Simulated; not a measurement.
# Ba2CaMoO6La2Te2, r2SCAN: a self-consistent calculation at fixed positions

Program: an electronic-structure code (development build), plane waves with its own PAW datasets. The cell is a stack of two films. It was generated, and needn't be a real material.

## Input

Lengths are in Å, energies in eV and positions fractional. Keys for the starting density, mixing and convergence are left out.

```yaml
crystal:
  lattice:
    - [5.209522, 0.015386, 0.032671]
    - [2.618086, 4.541037, 0.053234]
    - [0.077674, 0.101296, 12.479443]
  atoms:
    - { symbol: Ba, position: [0.136893, 0.492456, 0.326598] }
    - { symbol: Ba, position: [0.474336, 0.85996, 0.067729] }
    - { symbol: Ca, position: [0.810486, 0.170324, 0.190943] }
    - { symbol: Mo, position: [0.46826, 0.855002, 0.443176] }
    - { symbol: O, position: [0.17102, 0.014294, 0.336797] }
    - { symbol: O, position: [0.994954, 0.350199, 0.055277] }
    - { symbol: O, position: [0.420854, 0.361595, 0.05696] }
    - { symbol: O, position: [0.613658, 0.0063, 0.320928] }
    - { symbol: O, position: [0.624905, 0.54615, 0.331113] }
    - { symbol: O, position: [0.98292, 0.829972, 0.050122] }
    - { symbol: La, position: [0.886708, 0.959793, 0.577013] }
    - { symbol: La, position: [0.233404, 0.263514, 0.7885] }
    - { symbol: Te, position: [0.566706, 0.621976, 0.679716] }
    - { symbol: Te, position: [0.888429, 0.960756, 0.912508] }
kpoints:
  mp_grid: { grid: [4, 4, 2], shift: [0.0, 0.5, 0.5] }
magnetization:
  spin_polarized: false
scf:
  occupations: { method: fermi_dirac, width: 0.1144 }
  lower_state_search: "off"
hamiltonian:
  pseudopotentials: { kind: paw }
  xc: r2scan
basis:
  ecutwfc: 500
```

## Result

- Free energy: -48651.0065 eV per cell, -3475.0719 eV per atom (its zero depends on the PAW datasets)
- Energy extrapolated to zero smearing: -48650.7636 eV per cell
- Valence electrons: 134
- k-points at the start of the run: 16
- Spin: not polarised

Electrons near each atom are the smooth valence density's integral over a sphere (radii in Å: Ba 1.40, Ca 1.40, Mo 1.40, O 0.95, La 1.40, Te 1.40). The spheres may overlap, only waves up to 11 Å⁻¹ are summed, and the values aren't ionic charges.

| Atom | Electrons |
|---|---|
| Ba 1 | 7.52 |
| Ba 2 | 7.50 |
| Ca 3 | 8.61 |
| Mo 4 | 12.95 |
| O 5 | 5.72 |
| O 6 | 5.48 |
| O 7 | 5.47 |
| O 8 | 5.68 |
| O 9 | 5.65 |
| O 10 | 5.81 |
| La 11 | 8.26 |
| La 12 | 8.14 |
| Te 13 | 14.24 |
| Te 14 | 14.52 |

Long-wave Fourier components of the smooth valence density, as its integral over the cell times exp(-iG·r), in electrons:

| h k l | d, Å | Re | Im |
|---|---|---|---|
| 0 0 1 | 12.477 | 3.29 | -10.6 |
| 0 0 2 | 6.239 | 2.55 | 4.86 |
| 0 1 0 | 4.533 | 18.2 | 9.63 |
| 1 1 0 | 4.528 | 5.43 | -5.59 |
| 1 0 0 | 4.505 | -5.03 | 10.9 |
| 0 1 1 | 4.283 | -3.10 | -18.1 |
| 1 1 1 | 4.282 | 3.76 | 21.8 |
| 1 0 1 | 4.241 | 18.5 | 2.85 |
| 0 1 -1 | 4.238 | 8.98 | -8.78 |
| 1 0 -1 | 4.234 | 20.8 | 1.52 |
| 1 1 -1 | 4.231 | 5.86 | 17.0 |
| 0 0 3 | 4.159 | 25.8 | -12.1 |
| 1 1 2 | 3.698 | -4.53 | -1.13 |
| 0 1 2 | 3.696 | 12.3 | 24.5 |

This state isn't known to be the ground state.
